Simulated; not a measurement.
# Hf2C2, r2SCAN: a self-consistent calculation at fixed positions

Program: an electronic-structure code (development build), plane waves with its own PAW datasets. The cell is strained, with displaced atoms. It was generated, and needn't be a real material.

## Input

Lengths are in Å, energies in eV and positions fractional. Keys for the starting density, mixing and convergence are left out.

```yaml
crystal:
  lattice:
    - [-2.270849, 4.560858, 2.036563]
    - [2.27492, -0.109131, 2.258895]
    - [2.2149, 2.27701, -0.049111]
  atoms:
    - { symbol: Hf, position: [0.004768, 0.031476, 0.967239] }
    - { symbol: Hf, position: [0.53349, 0.510372, 0.005878] }
    - { symbol: C, position: [0.260443, 0.768639, 0.477681] }
    - { symbol: C, position: [0.758571, 0.233125, 0.500168] }
kpoints:
  mp_grid: { grid: [4, 6, 7], shift: [0.5, 0.0, 0.5] }
magnetization:
  spin_polarized: false
scf:
  occupations: { method: fermi_dirac, width: 0.0407 }
  lower_state_search: "off"
hamiltonian:
  pseudopotentials: { kind: paw }
  xc: r2scan
basis:
  ecutwfc: 500
```

## Result

- Free energy: -31972.8611 eV per cell, -7993.2153 eV per atom (its zero depends on the PAW datasets)
- Energy extrapolated to zero smearing: -31972.8596 eV per cell
- Valence electrons: 60
- k-points at the start of the run: 84
- Spin: not polarised

Electrons near each atom are the smooth valence density's integral over a sphere (radii in Å: Hf 1.40, C 1.06). The spheres may overlap, only waves up to 11 Å⁻¹ are summed, and the values aren't ionic charges.

| Atom | Electrons |
|---|---|
| Hf 1 | 24.54 |
| Hf 2 | 24.57 |
| C 3 | 3.98 |
| C 4 | 4.18 |

Long-wave Fourier components of the smooth valence density, as its integral over the cell times exp(-iG·r), in electrons:

| h k l | d, Å | Re | Im |
|---|---|---|---|
| 1 0 0 | 5.085 | 0.44 | 3.96 |
| 1 0 1 | 2.789 | -0.06 | 6.96 |
| 0 1 0 | 2.770 | 0.23 | -2.21 |
| 1 -1 0 | 2.715 | 27.7 | 0.61 |
| 0 1 1 | 2.694 | -0.11 | 1.81 |
| 0 0 1 | 2.620 | 27.1 | 2.36 |
| 1 1 1 | 2.548 | 26.1 | -5.13 |
| 2 0 0 | 2.543 | 25.5 | -6.76 |
| 2 0 1 | 2.301 | 30.1 | -4.35 |
| 1 -1 -1 | 2.243 | 30.7 | -2.42 |
| 1 1 0 | 2.223 | 29.6 | -6.94 |
| 2 -1 0 | 2.140 | 0.39 | 6.38 |
| 1 0 -1 | 2.041 | 0.04 | -0.84 |
| 2 1 1 | 2.010 | 1.75 | 5.43 |

This state isn't known to be the ground state.
